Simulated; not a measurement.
# Lu6Sb2Fe, r2SCAN: a self-consistent calculation at fixed positions

Program: an electronic-structure code (development build), plane waves with its own PAW datasets. The cell is strained, with displaced atoms. It was generated, and needn't be a real material.

## Input

Lengths are in Å, energies in eV and positions fractional. Keys for the starting density, mixing and convergence are left out.

```yaml
crystal:
  lattice:
    - [7.853717, -0.081926, -0.009525]
    - [-3.997808, 6.735928, -0.026198]
    - [-0.004906, -0.018415, 4.051425]
  atoms:
    - { symbol: Lu, position: [0.633396, 0.98726, 0.559949] }
    - { symbol: Lu, position: [0.359355, 0.351505, 0.45082] }
    - { symbol: Lu, position: [0.983683, 0.616419, 0.516229] }
    - { symbol: Sb, position: [0.307949, 0.679784, 0.985674] }
    - { symbol: Sb, position: [0.662195, 0.320039, 0.039447] }
    - { symbol: Lu, position: [0.243487, 0.989688, 0.060763] }
    - { symbol: Lu, position: [0.768622, 0.746551, 0.963693] }
    - { symbol: Lu, position: [0.017202, 0.246578, 0.072552] }
    - { symbol: Fe, position: [0.001427, 0.994423, 0.49062] }
kpoints:
  mp_grid: { grid: [3, 3, 5], shift: [0.5, 0.5, 0.0] }
magnetization:
  spin_polarized: false
scf:
  occupations: { method: gaussian, width: 0.0117 }
  lower_state_search: "off"
hamiltonian:
  pseudopotentials: { kind: paw }
  xc: r2scan
basis:
  ecutwfc: 500
```

## Result

- Free energy: -105949.2102 eV per cell, -11772.1345 eV per atom (its zero depends on the PAW datasets)
- Energy extrapolated to zero smearing: -105949.2102 eV per cell
- Valence electrons: 196
- k-points at the start of the run: 23
- Spin: not polarised

Electrons near each atom are the smooth valence density's integral over a sphere (radii in Å: Lu 1.40, Sb 1.40, Fe 1.40). The spheres may overlap, only waves up to 11 Å⁻¹ are summed, and the values aren't ionic charges.

| Atom | Electrons |
|---|---|
| Lu 1 | 22.87 |
| Lu 2 | 22.95 |
| Lu 3 | 22.95 |
| Sb 4 | 13.38 |
| Sb 5 | 13.37 |
| Lu 6 | 23.13 |
| Lu 7 | 23.02 |
| Lu 8 | 23.05 |
| Fe 9 | 15.95 |

Long-wave Fourier components of the smooth valence density, as its integral over the cell times exp(-iG·r), in electrons:

| h k l | d, Å | Re | Im |
|---|---|---|---|
| 1 -1 0 | 6.836 | 17.1 | -5.50 |
| 1 0 0 | 6.712 | 22.6 | -2.21 |
| 0 1 0 | 6.694 | 18.6 | 0.73 |
| 0 0 1 | 4.051 | 6.83 | -10.9 |
| 2 -1 0 | 3.926 | -4.54 | -8.58 |
| 1 -2 0 | 3.915 | -11.6 | 17.3 |
| 1 1 0 | 3.845 | -19.3 | 9.09 |
| 1 -1 1 | 3.489 | -5.09 | -10.7 |
| 1 -1 -1 | 3.482 | 5.54 | 5.12 |
| 0 1 -1 | 3.480 | 24.7 | 1.34 |
| 1 0 -1 | 3.479 | 21.3 | 3.74 |
| 1 0 1 | 3.458 | -15.9 | -9.91 |
| 0 1 1 | 3.452 | -17.8 | 4.29 |
| 2 -2 0 | 3.418 | 1.02 | -2.59 |

This state isn't known to be the ground state.
